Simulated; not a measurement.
# Cl6W2, PBE: a self-consistent calculation at fixed positions

Program: an electronic-structure code (development build), plane waves with its own PAW datasets. The cell is a known structure type with other elements put in, at an estimated volume. It was generated, and needn't be a real material.

## Input

Lengths are in Å, energies in eV and positions fractional. Keys for the starting density, mixing and convergence are left out.

```yaml
crystal:
  lattice:
    - [9.95202571, 0.0, 0.0]
    - [0.0, 4.97601286, 0.0]
    - [0.0, 0.0, 4.97601286]
  atoms:
    - { symbol: Cl, position: [0.25, 0.0, 0.0] }
    - { symbol: Cl, position: [0.75, 0.0, 0.0] }
    - { symbol: Cl, position: [0.0, 0.5, 0.0] }
    - { symbol: Cl, position: [0.5, 0.5, 0.0] }
    - { symbol: Cl, position: [0.0, 0.0, 0.5] }
    - { symbol: Cl, position: [0.5, 0.0, 0.5] }
    - { symbol: W, position: [0.0, 0.0, 0.0], spin: 1, spin_axis: [0.0, 0.0, 1.0] }
    - { symbol: W, position: [0.5, 0.0, 0.0], spin: -1, spin_axis: [0.0, 0.0, 1.0] }
kpoints:
  mp_grid: { grid: [2, 4, 4], shift: [0.5, 0.0, 0.0] }
magnetization:
  noncollinear: true
  spin_orbit: false
scf:
  occupations: { method: fermi_dirac }
hamiltonian:
  pseudopotentials: { kind: paw }
  xc: pbe
basis:
  ecutwfc: 420
```

## Result

- Free energy: -27249.0280 eV per cell, -3406.1285 eV per atom (its zero depends on the PAW datasets)
- Energy extrapolated to zero smearing: -27248.9428 eV per cell
- Valence electrons: 70
- k-points at the start of the run: 6
- Spin: spinor wavefunctions
- Total spin moment of the cell: about (0.0, 0.0, 0.0) μB

Electrons near each atom are the smooth valence density's integral over a sphere (radii in Å: Cl 1.28, W 1.40). The spheres may overlap, only waves up to 11 Å⁻¹ are summed, and the values aren't ionic charges. The spin moments are the program's own, under a smooth weight round each atom that overlaps its neighbours', so an atom can show some of a neighbour's spin and they needn't add up to the total.

| Atom | Electrons | Spin moment (x, y, z), μB |
|---|---|---|
| Cl 1 | 6.25 | 0.00, 0.00, 0.00 |
| Cl 2 | 6.25 | 0.00, 0.00, 0.00 |
| Cl 3 | 6.26 | 0.00, 0.00, 0.12 |
| Cl 4 | 6.26 | 0.00, 0.00, -0.12 |
| Cl 5 | 6.26 | 0.00, 0.00, 0.12 |
| Cl 6 | 6.26 | 0.00, 0.00, -0.12 |
| W 7 | 12.13 | 0.00, 0.00, 1.61 |
| W 8 | 12.13 | 0.00, 0.00, -1.61 |

Long-wave Fourier components of the smooth valence density, as the integral over the cell of the density times exp(-iG·r), in electrons:

| h k l | d, Å | Re | Im |
|---|---|---|---|
| 0 0 1 | 4.976 | 31.9 | 0.00 |
| 0 1 0 | 4.976 | 31.9 | 0.00 |
| 2 0 0 | 4.976 | 32.0 | 0.00 |
| 0 1 1 | 3.519 | 8.31 | 0.00 |
| 0 1 -1 | 3.519 | 8.31 | 0.00 |
| 2 0 1 | 3.519 | 8.39 | 0.00 |
| 2 0 -1 | 3.519 | 8.39 | 0.00 |
| 2 1 0 | 3.519 | 8.39 | 0.00 |
| 2 -1 0 | 3.519 | 8.39 | 0.00 |
| 2 1 1 | 2.873 | -5.70 | 0.00 |
| 2 1 -1 | 2.873 | -5.70 | 0.00 |
| 2 -1 1 | 2.873 | -5.70 | 0.00 |
| 2 -1 -1 | 2.873 | -5.70 | 0.00 |
| 0 0 2 | 2.488 | 26.6 | 0.00 |

This state isn't known to be the ground state.
